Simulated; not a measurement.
# Lu2Si2O7, PBE: a self-consistent calculation at fixed positions

Program: an electronic-structure code (development build), plane waves with its own PAW datasets. The cell is strained, with displaced atoms. It was generated, and needn't be a real material.

## Input

Lengths are in Å, energies in eV and positions fractional. Keys for the starting density, mixing and convergence are left out.

```yaml
crystal:
  lattice:
    - [3.45571, 4.500945, 0.015395]
    - [3.486064, -4.524177, 0.032875]
    - [0.971853, 0.005755, -4.799599]
  atoms:
    - { symbol: Lu, position: [0.346424, 0.677459, 0.992194] }
    - { symbol: Lu, position: [0.684743, 0.290342, 0.02332] }
    - { symbol: Si, position: [0.210781, 0.185856, 0.618607] }
    - { symbol: Si, position: [0.782092, 0.781106, 0.408551] }
    - { symbol: O, position: [0.012879, 0.030599, 0.495987] }
    - { symbol: O, position: [0.407544, 0.412032, 0.284439] }
    - { symbol: O, position: [0.615351, 0.626152, 0.704983] }
    - { symbol: O, position: [0.402996, 0.096457, 0.771779] }
    - { symbol: O, position: [0.878288, 0.587654, 0.226928] }
    - { symbol: O, position: [0.590652, 0.913835, 0.213127] }
    - { symbol: O, position: [0.071233, 0.373329, 0.76442] }
kpoints:
  mp_grid: { grid: [4, 4, 4], shift: [0.5, 0.0, 0.0] }
magnetization:
  spin_polarized: false
scf:
  occupations: { method: fermi_dirac }
  lower_state_search: "off"
hamiltonian:
  pseudopotentials: { kind: paw }
  xc: pbe
basis:
  ecutwfc: 420
```

## Result

- Free energy: -34723.2554 eV per cell, -3156.6596 eV per atom (its zero depends on the PAW datasets)
- Energy extrapolated to zero smearing: -34723.2554 eV per cell
- Valence electrons: 100
- k-points at the start of the run: 32
- Spin: not polarised

Electrons near each atom are the smooth valence density's integral over a sphere (radii in Å: Lu 1.40, Si 1.40, O 0.95). The spheres may overlap, only waves up to 11 Å⁻¹ are summed, and the values aren't ionic charges.

| Atom | Electrons |
|---|---|
| Lu 1 | 23.12 |
| Lu 2 | 23.02 |
| Si 3 | 7.29 |
| Si 4 | 5.79 |
| O 5 | 5.98 |
| O 6 | 5.75 |
| O 7 | 5.86 |
| O 8 | 5.88 |
| O 9 | 5.80 |
| O 10 | 5.81 |
| O 11 | 5.79 |

Long-wave Fourier components of the smooth valence density, as the integral over the cell of the density times exp(-iG·r), in electrons:

| h k l | d, Å | Re | Im |
|---|---|---|---|
| 0 1 0 | 5.457 | -16.2 | -2.84 |
| 1 0 0 | 5.419 | -23.4 | 3.49 |
| 0 0 1 | 4.806 | 33.3 | -1.83 |
| 1 -1 0 | 4.513 | -13.4 | 5.78 |
| 0 1 1 | 3.912 | -12.6 | 1.38 |
| 1 0 1 | 3.908 | -12.5 | 4.26 |
| 1 1 0 | 3.407 | 21.9 | -4.60 |
| 0 1 -1 | 3.363 | -18.7 | -2.31 |
| 1 0 -1 | 3.348 | -31.1 | 0.10 |
| 1 -1 1 | 3.296 | -35.8 | 6.02 |
| 1 -1 -1 | 3.284 | -29.7 | 2.69 |
| 1 1 1 | 3.071 | 38.2 | -1.78 |
| 1 -2 0 | 2.760 | 25.6 | -8.61 |
| 2 -1 0 | 2.745 | 29.3 | -8.66 |

This state isn't known to be the ground state.
